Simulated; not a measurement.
# AuCoO2, PBE +U: a self-consistent calculation at fixed positions

Program: an electronic-structure code (development build), plane waves with its own PAW datasets. The cell is a known structure type with other elements put in, then strained and with its atoms displaced. It was generated, and needn't be a real material.

## Input

Lengths are in Å, energies in eV and positions fractional. Keys for the starting density, mixing and convergence are left out.

```yaml
crystal:
  lattice:
    - [1.53988, 2.653487, 0.006607]
    - [-1.464898, 2.610196, -0.012356]
    - [0.014731, -1.761515, 6.386247]
  atoms:
    - { symbol: Au, position: [0.924384, 0.032371, 0.008814] }
    - { symbol: Co, position: [0.455222, 0.52403, 0.530159] }
    - { symbol: O, position: [0.186769, 0.03418, 0.280341] }
    - { symbol: O, position: [0.784072, 0.880908, 0.664245] }
kpoints:
  mp_grid: { grid: [7, 7, 3], shift: [0.5, 0.0, 0.0] }
magnetization:
  spin_polarized: true
scf:
  occupations: { method: fermi_dirac }
hamiltonian:
  pseudopotentials: { kind: paw }
  xc: pbe
  hubbard:
    projectors: all-electron-ortho-atomic
    sites: [{ species: Co, l: d, u_eff: 5.72 }]
basis:
  ecutwfc: 420
```

## Result

- Free energy: -19404.1988 eV per cell, -4851.0497 eV per atom (its zero depends on the PAW datasets)
- Energy extrapolated to zero smearing: -19404.1599 eV per cell
- Valence electrons: 48
- k-points at the start of the run: 74
- Spin: collinear
- Total spin moment of the cell: about 2.3 μB

Electrons near each atom are the smooth valence density's integral over a sphere (radii in Å: Au 1.40, Co 1.39, O 0.95). The spheres may overlap, only waves up to 11 Å⁻¹ are summed, and the values aren't ionic charges. The spin moments are the program's own, from other spheres that don't overlap.

| Atom | Electrons | Spin moment, μB |
|---|---|---|
| Au 1 | 18.11 | -0.10 |
| Co 2 | 16.78 | 2.32 |
| O 3 | 5.68 | -0.23 |
| O 4 | 5.74 | 0.03 |

Eigenvalues of the Hubbard occupation matrices (spin up; spin down):

- Co 2 3d: 0.94 0.99 0.99 0.99 1.00; 0.04 0.11 0.16 0.99 0.99

Long-wave Fourier components of the smooth valence density, as its integral over the cell times exp(-iG·r), in electrons:

| h k l | d, Å | Re | Im |
|---|---|---|---|
| 0 0 1 | 6.384 | -2.49 | 1.31 |
| 0 0 2 | 3.192 | 17.6 | -8.45 |
| 1 0 0 | 2.620 | 0.32 | 1.70 |
| 1 1 -1 | 2.607 | 6.32 | 1.02 |
| 0 1 0 | 2.550 | 5.09 | 1.60 |
| 1 0 -1 | 2.540 | 24.6 | 9.52 |
| 1 1 0 | 2.535 | 19.3 | 3.67 |
| 0 1 -1 | 2.496 | 21.6 | -0.95 |
| 1 0 1 | 2.322 | 11.9 | 2.69 |
| 1 1 -2 | 2.308 | 13.7 | 8.40 |
| 0 1 1 | 2.258 | 13.4 | -7.91 |
| 1 1 1 | 2.166 | -7.22 | -0.59 |
| 1 0 -2 | 2.165 | -6.93 | -0.43 |
| 0 1 -2 | 2.150 | -8.32 | -2.50 |

This state isn't known to be the ground state.
